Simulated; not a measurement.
# Ba2Zn2Se2Ge2, RPBE: a self-consistent calculation at fixed positions

Program: an electronic-structure code (development build), plane waves with its own PAW datasets. The cell is a known structure type with other elements put in, at an estimated volume. It was generated, and needn't be a real material.

## Input

Lengths are in Å, energies in eV and positions fractional. Keys for the starting density, mixing and convergence are left out.

```yaml
crystal:
  lattice:
    - [4.21077, 0.0, 0.0]
    - [2.105385, -6.83077, 0.0]
    - [0.0, 0.0, -6.501775]
  atoms:
    - { symbol: Ba, position: [0.39205, 0.2159, 0.75] }
    - { symbol: Ba, position: [0.60795, 0.7841, 0.25] }
    - { symbol: Zn, position: [0.09778, 0.80444, 0.75] }
    - { symbol: Zn, position: [0.90222, 0.19556, 0.25] }
    - { symbol: Se, position: [0.69394, 0.61212, 0.75] }
    - { symbol: Se, position: [0.30606, 0.38788, 0.25] }
    - { symbol: Ge, position: [0.0, 0.0, 0.0] }
    - { symbol: Ge, position: [0.0, 0.0, 0.5] }
kpoints:
  mp_grid: { grid: [5, 3, 3], shift: [0.5, 0.0, 0.0] }
magnetization:
  spin_polarized: false
scf:
  occupations: { method: fermi_dirac }
  lower_state_search: "off"
hamiltonian:
  pseudopotentials: { kind: paw }
  xc: rpbe
basis:
  ecutwfc: 420
```

## Result

- Free energy: -38118.9342 eV per cell, -4764.8668 eV per atom (its zero depends on the PAW datasets)
- Energy extrapolated to zero smearing: -38118.8045 eV per cell
- Valence electrons: 104
- k-points at the start of the run: 16
- Spin: not polarised

Electrons near each atom are the smooth valence density's integral over a sphere (radii in Å: Ba 1.40, Zn 1.40, Se 1.40, Ge 1.40). The spheres may overlap, only waves up to 11 Å⁻¹ are summed, and the values aren't ionic charges.

| Atom | Electrons |
|---|---|
| Ba 1 | 7.47 |
| Ba 2 | 7.47 |
| Zn 3 | 12.00 |
| Zn 4 | 12.00 |
| Se 5 | 15.10 |
| Se 6 | 15.10 |
| Ge 7 | 13.55 |
| Ge 8 | 13.55 |

Long-wave Fourier components of the smooth valence density, as its integral over the cell times exp(-iG·r), in electrons:

| h k l | d, Å | Re | Im |
|---|---|---|---|
| 0 1 0 | 6.831 | 14.0 | 0.00 |
| 0 1 1 | 4.710 | -24.6 | 0.00 |
| 0 1 -1 | 4.710 | 24.6 | 0.00 |
| 1 0 0 | 4.024 | 21.1 | 0.00 |
| 1 1 0 | 4.024 | 21.1 | 0.00 |
| 1 0 1 | 3.422 | -6.57 | 0.00 |
| 1 0 -1 | 3.422 | 6.57 | 0.00 |
| 1 1 1 | 3.422 | 6.57 | 0.00 |
| 1 1 -1 | 3.422 | -6.57 | 0.00 |
| 0 2 0 | 3.415 | 2.97 | 0.00 |
| 0 0 2 | 3.251 | -27.6 | 0.00 |
| 1 2 0 | 3.092 | 37.8 | 0.00 |
| 1 -1 0 | 3.092 | 37.8 | 0.00 |
| 0 2 1 | 3.024 | 13.7 | 0.00 |

This state isn't known to be the ground state.
